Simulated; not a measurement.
# MgLiGeAu, PBE: a self-consistent calculation at fixed positions

Program: an electronic-structure code (development build), plane waves with its own PAW datasets. The cell is disordered. It was generated, and needn't be a real material.

## Input

Lengths are in Å, energies in eV and positions fractional. Keys for the starting density, mixing and convergence are left out.

```yaml
crystal:
  lattice:
    - [4.929935, 0.560478, 0.038607]
    - [0.503719, 3.502962, 0.175419]
    - [-0.114401, -0.029086, 3.573332]
  atoms:
    - { symbol: Mg, position: [0.327979, 0.045995, 0.791686] }
    - { symbol: Li, position: [0.529383, 0.494602, 0.380126] }
    - { symbol: Ge, position: [0.835469, 0.299652, 0.900012] }
    - { symbol: Au, position: [0.019677, 0.72199, 0.309422] }
kpoints:
  mp_grid: { grid: [4, 5, 5], shift: [0.5, 0.5, 0.0] }
magnetization:
  spin_polarized: false
scf:
  occupations: { method: fermi_dirac }
  lower_state_search: "off"
hamiltonian:
  pseudopotentials: { kind: paw }
  xc: pbe
basis:
  ecutwfc: 420
```

## Result

- Free energy: -19572.2737 eV per cell, -4893.0684 eV per atom (its zero depends on the PAW datasets)
- Energy extrapolated to zero smearing: -19572.2522 eV per cell
- Valence electrons: 46
- k-points at the start of the run: 50
- Spin: not polarised

Electrons near each atom are the smooth valence density's integral over a sphere (radii in Å: Mg 1.40, Li 1.40, Ge 1.40, Au 1.40). The spheres may overlap, only waves up to 11 Å⁻¹ are summed, and the values aren't ionic charges.

| Atom | Electrons |
|---|---|
| Mg 1 | 9.15 |
| Li 2 | 3.36 |
| Ge 3 | 13.26 |
| Au 4 | 18.08 |

Long-wave Fourier components of the smooth valence density, as its integral over the cell times exp(-iG·r), in electrons:

| h k l | d, Å | Re | Im |
|---|---|---|---|
| 1 0 0 | 4.797 | 15.2 | 1.23 |
| 0 0 1 | 3.571 | 4.14 | -0.26 |
| 0 1 0 | 3.424 | -0.35 | 0.70 |
| 1 1 0 | 3.198 | 2.88 | -0.67 |
| 1 0 -1 | 2.914 | 0.23 | 14.9 |
| 1 0 1 | 2.817 | 0.45 | -4.14 |
| 0 1 1 | 2.529 | 17.0 | -3.42 |
| 1 -1 0 | 2.502 | -10.9 | -14.1 |
| 0 1 -1 | 2.418 | -13.7 | -17.2 |
| 1 1 1 | 2.404 | 18.8 | -11.1 |
| 2 0 0 | 2.398 | 2.85 | 9.65 |
| 1 1 -1 | 2.361 | -13.9 | -7.56 |
| 2 1 0 | 2.252 | 5.06 | 16.2 |
| 1 -1 -1 | 2.100 | -4.18 | 7.11 |

This state isn't known to be the ground state.
